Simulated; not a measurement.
# Hf4GeSi3Pd4, a composed functional: a self-consistent calculation at fixed positions

Program: an electronic-structure code (development build), plane waves with its own PAW datasets. The cell is a crystal's, with a point defect. It was generated, and needn't be a real material.

## Input

Lengths are in Å, energies in eV and positions fractional. Keys for the starting density, mixing and convergence are left out.

```yaml
crystal:
  lattice:
    - [6.807409, -0.003487, -0.03184]
    - [-0.002056, 3.858181, 0.039306]
    - [-0.036662, 0.076756, 7.63233]
  atoms:
    - { symbol: Hf, position: [0.032084, 0.216605, 0.148175] }
    - { symbol: Hf, position: [0.506689, 0.68658, 0.685567] }
    - { symbol: Hf, position: [0.487724, 0.237878, 0.332639] }
    - { symbol: Hf, position: [0.977843, 0.835264, 0.824883] }
    - { symbol: Ge, position: [0.737242, 0.23704, 0.615081] }
    - { symbol: Si, position: [0.746633, 0.840436, 0.11799] }
    - { symbol: Si, position: [0.260178, 0.230837, 0.881477] }
    - { symbol: Si, position: [0.249218, 0.692154, 0.371081] }
    - { symbol: Pd, position: [0.101421, 0.23541, 0.575249] }
    - { symbol: Pd, position: [0.352781, 0.79419, 0.066681] }
    - { symbol: Pd, position: [0.649316, 0.349529, 0.92638] }
    - { symbol: Pd, position: [0.87352, 0.757618, 0.444794] }
kpoints:
  mp_grid: { grid: [3, 5, 3], shift: [0.5, 0.5, 0.0] }
magnetization:
  spin_polarized: false
scf:
  occupations: { method: fermi_dirac }
  lower_state_search: "off"
hamiltonian:
  pseudopotentials: { kind: paw }
  xc: { exchange: rpbe, correlation: pbe }
basis:
  ecutwfc: 420
```

## Result

- Free energy: -97080.7768 eV per cell, -8090.0647 eV per atom (its zero depends on the PAW datasets)
- Energy extrapolated to zero smearing: -97080.7272 eV per cell
- Valence electrons: 202
- k-points at the start of the run: 23
- Spin: not polarised

Electrons near each atom are the smooth valence density's integral over a sphere (radii in Å: Hf 1.40, Ge 1.40, Si 1.40, Pd 1.40). The spheres may overlap, only waves up to 11 Å⁻¹ are summed, and the values aren't ionic charges.

| Atom | Electrons |
|---|---|
| Hf 1 | 24.08 |
| Hf 2 | 24.17 |
| Hf 3 | 24.04 |
| Hf 4 | 24.12 |
| Ge 5 | 13.68 |
| Si 6 | 3.67 |
| Si 7 | 3.88 |
| Si 8 | 3.77 |
| Pd 9 | 17.57 |
| Pd 10 | 17.63 |
| Pd 11 | 17.66 |
| Pd 12 | 17.52 |

Long-wave Fourier components of the smooth valence density, as its integral over the cell times exp(-iG·r), in electrons:

| h k l | d, Å | Re | Im |
|---|---|---|---|
| 0 0 1 | 7.631 | -3.72 | 12.2 |
| 1 0 0 | 6.807 | 3.26 | 9.43 |
| 1 0 -1 | 5.104 | 23.3 | -12.2 |
| 1 0 1 | 5.056 | -11.9 | -8.35 |
| 0 1 0 | 3.858 | 7.32 | -11.3 |
| 0 0 2 | 3.815 | -3.80 | -10.8 |
| 0 1 1 | 3.471 | -27.5 | 0.17 |
| 0 1 -1 | 3.415 | 36.0 | 13.2 |
| 2 0 0 | 3.404 | 53.9 | -1.77 |
| 1 -1 0 | 3.357 | 20.5 | -4.61 |
| 1 1 0 | 3.355 | 25.0 | -9.19 |
| 1 0 -2 | 3.342 | 25.9 | 10.3 |
| 1 0 2 | 3.315 | -7.46 | -4.22 |
| 2 0 -1 | 3.119 | -15.0 | -1.28 |

This state isn't known to be the ground state.
